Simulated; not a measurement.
# Zr2Ni2O2P2, a composed functional: a self-consistent calculation at fixed positions

Program: an electronic-structure code (development build), plane waves with its own PAW datasets. The cell is disordered. It was generated, and needn't be a real material.

## Input

Lengths are in Å, energies in eV and positions fractional. Keys for the starting density, mixing and convergence are left out.

```yaml
crystal:
  lattice:
    - [4.383868, 0.262188, -0.670036]
    - [-1.215604, 5.364025, 0.161737]
    - [0.699531, -0.716656, 4.595761]
  atoms:
    - { symbol: Zr, position: [0.540103, 0.083694, 0.06564] }
    - { symbol: Zr, position: [0.040989, 0.2791, 0.516102] }
    - { symbol: Ni, position: [0.587377, 0.569567, 0.306619] }
    - { symbol: Ni, position: [0.341565, 0.896687, 0.533002] }
    - { symbol: O, position: [0.44467, 0.430554, 0.863252] }
    - { symbol: O, position: [0.246568, 0.655593, 0.809522] }
    - { symbol: P, position: [0.084138, 0.614123, 0.173642] }
    - { symbol: P, position: [0.804918, 0.657301, 0.775888] }
kpoints:
  mp_grid: { grid: [4, 4, 4], shift: [0.0, 0.0, 0.5] }
magnetization:
  spin_polarized: false
scf:
  occupations: { method: fermi_dirac, width: 0.0402 }
  lower_state_search: "off"
hamiltonian:
  pseudopotentials: { kind: paw }
  xc:
    exchange: { pbe: { weight: 1.0, kappa: 1.004, mu: 0.2129 } }
    correlation: pbe
basis:
  ecutwfc: 420
```

## Result

- Free energy: -22683.9494 eV per cell, -2835.4937 eV per atom (its zero depends on the PAW datasets)
- Energy extrapolated to zero smearing: -22683.9302 eV per cell
- Valence electrons: 82
- k-points at the start of the run: 32
- Spin: not polarised

Electrons near each atom are the smooth valence density's integral over a sphere (radii in Å: Zr 1.40, Ni 1.38, O 0.95, P 1.39). The spheres may overlap, only waves up to 11 Å⁻¹ are summed, and the values aren't ionic charges.

| Atom | Electrons |
|---|---|
| Zr 1 | 10.01 |
| Zr 2 | 10.06 |
| Ni 3 | 17.98 |
| Ni 4 | 17.97 |
| O 5 | 5.68 |
| O 6 | 5.76 |
| P 7 | 5.12 |
| P 8 | 5.02 |

Long-wave Fourier components of the smooth valence density, as its integral over the cell times exp(-iG·r), in electrons:

| h k l | d, Å | Re | Im |
|---|---|---|---|
| 0 1 0 | 5.360 | -8.01 | 10.5 |
| 0 0 1 | 4.646 | -14.5 | -5.14 |
| 1 0 0 | 4.379 | -22.9 | -10.5 |
| 0 1 -1 | 3.819 | -5.21 | -12.9 |
| 1 -1 0 | 3.711 | -5.83 | -1.87 |
| 0 1 1 | 3.267 | -4.10 | 0.66 |
| 1 0 -1 | 3.245 | -14.6 | 0.60 |
| 1 1 0 | 3.142 | 5.80 | -19.6 |
| 1 0 1 | 3.131 | 11.0 | 17.7 |
| 1 -1 1 | 3.017 | 0.68 | -12.5 |
| 1 -1 -1 | 2.795 | 5.89 | 9.05 |
| 1 1 -1 | 2.757 | 6.57 | 29.0 |
| 0 2 0 | 2.680 | 10.3 | -2.92 |
| 0 2 -1 | 2.497 | 13.4 | -5.53 |

This state isn't known to be the ground state.
